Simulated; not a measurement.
# Au2Bi4, a composed functional: a self-consistent calculation at fixed positions

Program: an electronic-structure code (development build), plane waves with its own PAW datasets. The cell is a known structure type with other elements put in, at an estimated volume, with no exact symmetry. It was generated, and needn't be a real material.

## Input

Lengths are in Å, energies in eV and positions fractional. Keys for the starting density, mixing and convergence are left out.

```yaml
crystal:
  lattice:
    - [-0.0127608, -0.0400391, 5.78864954]
    - [3.79490063, -3.79658691, 2.91198996]
    - [3.76964567, 3.75857115, -2.92851672]
  atoms:
    - { symbol: Au, position: [0.235163, 0.042427, 0.002741] }
    - { symbol: Au, position: [0.805415, 0.99056, 0.04421] }
    - { symbol: Bi, position: [0.634258, 0.508944, 0.819301] }
    - { symbol: Bi, position: [0.183136, 0.165686, 0.498917] }
    - { symbol: Bi, position: [0.341836, 0.510174, 0.211689] }
    - { symbol: Bi, position: [0.812159, 0.821939, 0.503011] }
kpoints:
  mp_grid: { grid: [4, 4, 4], shift: [0.0, 0.5, 0.0] }
magnetization:
  spin_polarized: false
scf:
  occupations: { method: cold, width: 0.0182 }
  lower_state_search: "off"
hamiltonian:
  pseudopotentials: { kind: paw }
  xc: { exchange: { rpw86: 0.53, rpbe: 0.47 }, correlation: vwn5 }
basis:
  ecutwfc: 420
```

## Result

- Free energy: -76776.6677 eV per cell, -12796.1113 eV per atom (its zero depends on the PAW datasets)
- Energy extrapolated to zero smearing: -76776.6677 eV per cell
- Valence electrons: 98
- k-points at the start of the run: 32
- Spin: not polarised

Electrons near each atom are the smooth valence density's integral over a sphere (radii in Å: Au 1.40, Bi 1.40). The spheres may overlap, only waves up to 11 Å⁻¹ are summed, and the values aren't ionic charges.

| Atom | Electrons |
|---|---|
| Au 1 | 17.84 |
| Au 2 | 17.84 |
| Bi 3 | 12.77 |
| Bi 4 | 12.79 |
| Bi 5 | 12.79 |
| Bi 6 | 12.78 |

Long-wave Fourier components of the smooth valence density, as its integral over the cell times exp(-iG·r), in electrons:

| h k l | d, Å | Re | Im |
|---|---|---|---|
| 0 1 0 | 5.358 | 19.2 | -1.43 |
| 0 0 1 | 5.304 | 15.7 | -5.31 |
| 1 1 -1 | 4.617 | -0.18 | -0.34 |
| 1 0 -1 | 4.607 | 6.26 | 1.95 |
| 1 1 0 | 4.587 | 1.40 | -0.94 |
| 1 0 0 | 4.555 | 1.98 | -1.72 |
| 0 1 1 | 3.782 | 11.2 | -6.22 |
| 0 1 -1 | 3.757 | 11.1 | 0.52 |
| 1 2 -1 | 2.931 | 18.0 | 2.91 |
| 1 2 0 | 2.929 | -26.7 | -0.16 |
| 1 -1 -1 | 2.924 | -17.8 | -0.97 |
| 1 0 -2 | 2.922 | 19.1 | 3.94 |
| 1 1 -2 | 2.918 | -29.0 | -4.04 |
| 1 -1 0 | 2.905 | 32.9 | 0.67 |

This state isn't known to be the ground state.
